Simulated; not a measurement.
# Zn2AgAu, a composed functional: a self-consistent calculation at fixed positions

Program: an electronic-structure code (development build), plane waves with its own PAW datasets. The cell is a slab in vacuum. It was generated, and needn't be a real material.

## Input

Lengths are in Å, energies in eV and positions fractional. Keys for the starting density, mixing and convergence are left out.

```yaml
crystal:
  lattice:
    - [4.562701, 0.0, 0.0]
    - [2.108992, -3.757289, 0.0]
    - [0.0, 0.0, 15.192951]
  atoms:
    - { symbol: Zn, position: [0.452028, 0.441761, 0.154591] }
    - { symbol: Zn, position: [0.781981, 0.790558, 0.027843] }
    - { symbol: Ag, position: [0.141385, 0.109266, 0.093573] }
    - { symbol: Au, position: [0.764344, 0.782358, 0.214032] }
kpoints:
  mp_grid: { grid: [5, 5, 1], shift: [0.0, 0.0, 0.0] }
magnetization:
  spin_polarized: false
scf:
  occupations: { method: fermi_dirac, width: 0.0339 }
  lower_state_search: "off"
hamiltonian:
  pseudopotentials: { kind: paw }
  xc: { exchange: pbe, correlation: lyp }
basis:
  ecutwfc: 420
```

## Result

- Free energy: -27360.3157 eV per cell, -6840.0789 eV per atom (its zero depends on the PAW datasets)
- Energy extrapolated to zero smearing: -27360.3129 eV per cell
- Valence electrons: 62
- k-points at the start of the run: 13
- Spin: not polarised

Electrons near each atom are the smooth valence density's integral over a sphere (radii in Å: Zn 1.40, Ag 1.40, Au 1.40). The spheres may overlap, only waves up to 11 Å⁻¹ are summed, and the values aren't ionic charges.

| Atom | Electrons |
|---|---|
| Zn 1 | 11.17 |
| Zn 2 | 11.01 |
| Ag 3 | 18.04 |
| Au 4 | 17.75 |

Long-wave Fourier components of the smooth valence density, as its integral over the cell times exp(-iG·r), in electrons:

| h k l | d, Å | Re | Im |
|---|---|---|---|
| 0 0 1 | 15.193 | 37.9 | -40.3 |
| 0 0 2 | 7.596 | -2.50 | -38.2 |
| 0 0 3 | 5.064 | -14.2 | -11.1 |
| 1 0 0 | 3.979 | 3.42 | 9.20 |
| 1 0 1 | 3.849 | 11.3 | 1.99 |
| 1 0 -1 | 3.849 | -1.88 | 0.44 |
| 1 1 0 | 3.820 | -14.5 | -0.60 |
| 0 0 4 | 3.798 | -1.40 | 0.92 |
| 0 1 0 | 3.757 | 7.64 | 10.1 |
| 1 1 1 | 3.705 | -5.77 | 4.48 |
| 1 1 -1 | 3.705 | -8.47 | -12.0 |
| 0 1 1 | 3.647 | 14.0 | 0.33 |
| 0 1 -1 | 3.647 | 0.44 | 4.52 |
| 1 0 2 | 3.525 | 3.54 | -7.88 |

This state isn't known to be the ground state.
